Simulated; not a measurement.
# Au6Ge10, PBE: a self-consistent calculation at fixed positions

Program: an electronic-structure code (development build), plane waves with its own PAW datasets. The cell is a slab in vacuum. It was generated, and needn't be a real material.

## Input

Lengths are in Å, energies in eV and positions fractional. Keys for the starting density, mixing and convergence are left out.

```yaml
crystal:
  lattice:
    - [7.054598, 0.0, 0.0]
    - [1.156479, 8.472118, 0.0]
    - [0.0, 0.0, 17.246428]
  atoms:
    - { symbol: Au, position: [0.867853, 0.918859, 0.126415] }
    - { symbol: Au, position: [0.292972, 0.378656, 0.196863] }
    - { symbol: Au, position: [0.505825, 0.156206, 0.012116] }
    - { symbol: Au, position: [0.417496, 0.758953, 0.104394] }
    - { symbol: Au, position: [0.778948, 0.525104, 0.222465] }
    - { symbol: Au, position: [0.981244, 0.315078, 0.033971] }
    - { symbol: Ge, position: [0.644777, 0.840031, 0.250021] }
    - { symbol: Ge, position: [0.348375, 0.468809, 0.049758] }
    - { symbol: Ge, position: [0.199194, 0.073657, 0.109991] }
    - { symbol: Ge, position: [0.075485, 0.716264, 0.236488] }
    - { symbol: Ge, position: [0.751177, 0.597673, 0.069609] }
    - { symbol: Ge, position: [0.670101, 0.277957, 0.136938] }
    - { symbol: Ge, position: [0.495846, 0.058937, 0.178427] }
    - { symbol: Ge, position: [0.405739, 0.663887, 0.262918] }
    - { symbol: Ge, position: [0.067735, 0.609361, 0.10602] }
    - { symbol: Ge, position: [0.990767, 0.203253, 0.202456] }
kpoints:
  mp_grid: { grid: [3, 2, 1], shift: [0.0, 0.5, 0.0] }
magnetization:
  spin_polarized: false
scf:
  occupations: { method: fermi_dirac }
  lower_state_search: "off"
hamiltonian:
  pseudopotentials: { kind: paw }
  xc: pbe
basis:
  ecutwfc: 420
```

## Result

- Free energy: -121836.9549 eV per cell, -7614.8097 eV per atom (its zero depends on the PAW datasets)
- Energy extrapolated to zero smearing: -121836.8192 eV per cell
- Valence electrons: 254
- k-points at the start of the run: 3
- Spin: not polarised

Electrons near each atom are the smooth valence density's integral over a sphere (radii in Å: Au 1.40, Ge 1.40). The spheres may overlap, only waves up to 11 Å⁻¹ are summed, and the values aren't ionic charges.

| Atom | Electrons |
|---|---|
| Au 1 | 17.72 |
| Au 2 | 17.76 |
| Au 3 | 17.68 |
| Au 4 | 17.76 |
| Au 5 | 17.79 |
| Au 6 | 17.71 |
| Ge 7 | 12.91 |
| Ge 8 | 12.78 |
| Ge 9 | 12.94 |
| Ge 10 | 12.88 |
| Ge 11 | 12.85 |
| Ge 12 | 12.92 |
| Ge 13 | 13.04 |
| Ge 14 | 12.89 |
| Ge 15 | 13.15 |
| Ge 16 | 12.85 |

Long-wave Fourier components of the smooth valence density, as its integral over the cell times exp(-iG·r), in electrons:

| h k l | d, Å | Re | Im |
|---|---|---|---|
| 0 0 1 | 17.246 | 140 | -171 |
| 0 0 2 | 8.623 | -28.2 | -137 |
| 0 1 0 | 8.472 | -21.9 | -1.75 |
| 0 1 1 | 7.604 | 8.05 | -6.27 |
| 0 1 -1 | 7.604 | -24.4 | -36.5 |
| 1 0 0 | 6.990 | -9.84 | 0.83 |
| 1 0 1 | 6.478 | -1.19 | 1.16 |
| 1 0 -1 | 6.478 | -6.34 | -5.49 |
| 0 1 2 | 6.043 | -2.33 | -29.4 |
| 0 1 -2 | 6.043 | 10.0 | -34.9 |
| 1 1 0 | 5.790 | -18.5 | 0.66 |
| 0 0 3 | 5.749 | -44.0 | -20.7 |
| 1 1 1 | 5.489 | -14.2 | 12.1 |
| 1 1 -1 | 5.489 | -10.3 | -5.17 |

This state isn't known to be the ground state.
